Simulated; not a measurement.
# Te4Cu2Fe2, revPBE with spin-orbit coupling: a self-consistent calculation at fixed positions

Program: an electronic-structure code (development build), plane waves with its own PAW datasets. The cell is a known structure type with other elements put in, at an estimated volume. It was generated, and needn't be a real material.

## Input

Lengths are in Å, energies in eV and positions fractional. Keys for the starting density, mixing and convergence are left out.

```yaml
crystal:
  lattice:
    - [0.0, 5.923463, 0.0]
    - [5.923463, 0.0, 0.0]
    - [2.961732, 2.961732, -5.850114]
  atoms:
    - { symbol: Te, position: [0.375, 0.375, 0.75] }
    - { symbol: Te, position: [0.625, 0.125, 0.25] }
    - { symbol: Te, position: [0.875, 0.875, 0.75] }
    - { symbol: Te, position: [0.125, 0.625, 0.25] }
    - { symbol: Cu, position: [0.0, 0.0, 0.0], spin: 1, spin_axis: [0.41164, 0.41164, -0.81308] }
    - { symbol: Cu, position: [0.75, 0.25, 0.5], spin: -1, spin_axis: [0.41164, 0.41164, -0.81308] }
    - { symbol: Fe, position: [0.5, 0.5, 0.0], spin: 4, spin_axis: [0.41164, 0.41164, -0.81308] }
    - { symbol: Fe, position: [0.25, 0.75, 0.5], spin: -4, spin_axis: [0.41164, 0.41164, -0.81308] }
kpoints:
  mp_grid: { grid: [4, 4, 3], shift: [0.5, 0.5, 0.5] }
magnetization:
  noncollinear: true
  spin_orbit: true
scf:
  occupations: { method: fermi_dirac }
hamiltonian:
  pseudopotentials: { kind: paw_fr }
  xc: revpbe
basis:
  ecutwfc: 420
```

## Result

- Free energy: -50182.5662 eV per cell, -6272.8208 eV per atom (its zero depends on the PAW datasets)
- Energy extrapolated to zero smearing: -50182.4988 eV per cell
- Valence electrons: 134
- k-points at the start of the run: 30
- Spin: spinor wavefunctions
- Total spin moment of the cell: about (0.1, -0.1, 0.0) μB

Electrons near each atom are the smooth valence density's integral over a sphere (radii in Å: Te 1.40, Cu 1.40, Fe 1.40). The spheres may overlap, only waves up to 11 Å⁻¹ are summed, and the values aren't ionic charges. The spin moments are the program's own, under a smooth weight round each atom that overlaps its neighbours', so an atom can show some of a neighbour's spin and they needn't add up to the total.

| Atom | Electrons | Spin moment (x, y, z), μB |
|---|---|---|
| Te 1 | 14.31 | 0.00, 0.00, 0.00 |
| Te 2 | 14.31 | 0.00, 0.00, 0.00 |
| Te 3 | 14.31 | 0.00, 0.00, 0.00 |
| Te 4 | 14.31 | 0.00, 0.00, 0.00 |
| Cu 5 | 18.59 | 0.00, 0.00, 0.00 |
| Cu 6 | 18.59 | 0.00, 0.00, 0.00 |
| Fe 7 | 15.44 | 2.05, 1.99, -0.06 |
| Fe 8 | 15.44 | -1.99, -2.05, 0.06 |

Long-wave Fourier components of the smooth valence density, as the integral over the cell of the density times exp(-iG·r), in electrons:

| h k l | d, Å | Re | Im |
|---|---|---|---|
| 0 1 1 | 5.285 | 3.16 | 3.16 |
| 1 0 1 | 5.285 | 3.16 | -3.16 |
| 0 1 0 | 5.285 | 3.16 | -3.16 |
| 1 0 0 | 5.285 | 3.16 | 3.16 |
| 1 1 2 | 3.406 | 54.9 | -41.5 |
| 1 -1 1 | 3.406 | 54.9 | 41.5 |
| 1 -1 -1 | 3.406 | 54.9 | -41.5 |
| 1 1 0 | 3.406 | 54.9 | 41.5 |
| 0 1 2 | 3.257 | 3.22 | -3.22 |
| 1 0 2 | 3.257 | 3.22 | 3.22 |
| 0 1 -1 | 3.257 | 3.22 | 3.22 |
| 1 0 -1 | 3.257 | 3.22 | -3.22 |
| 0 2 1 | 2.962 | 14.3 | 0.00 |
| 2 0 1 | 2.962 | 14.3 | 0.00 |

This state isn't known to be the ground state.
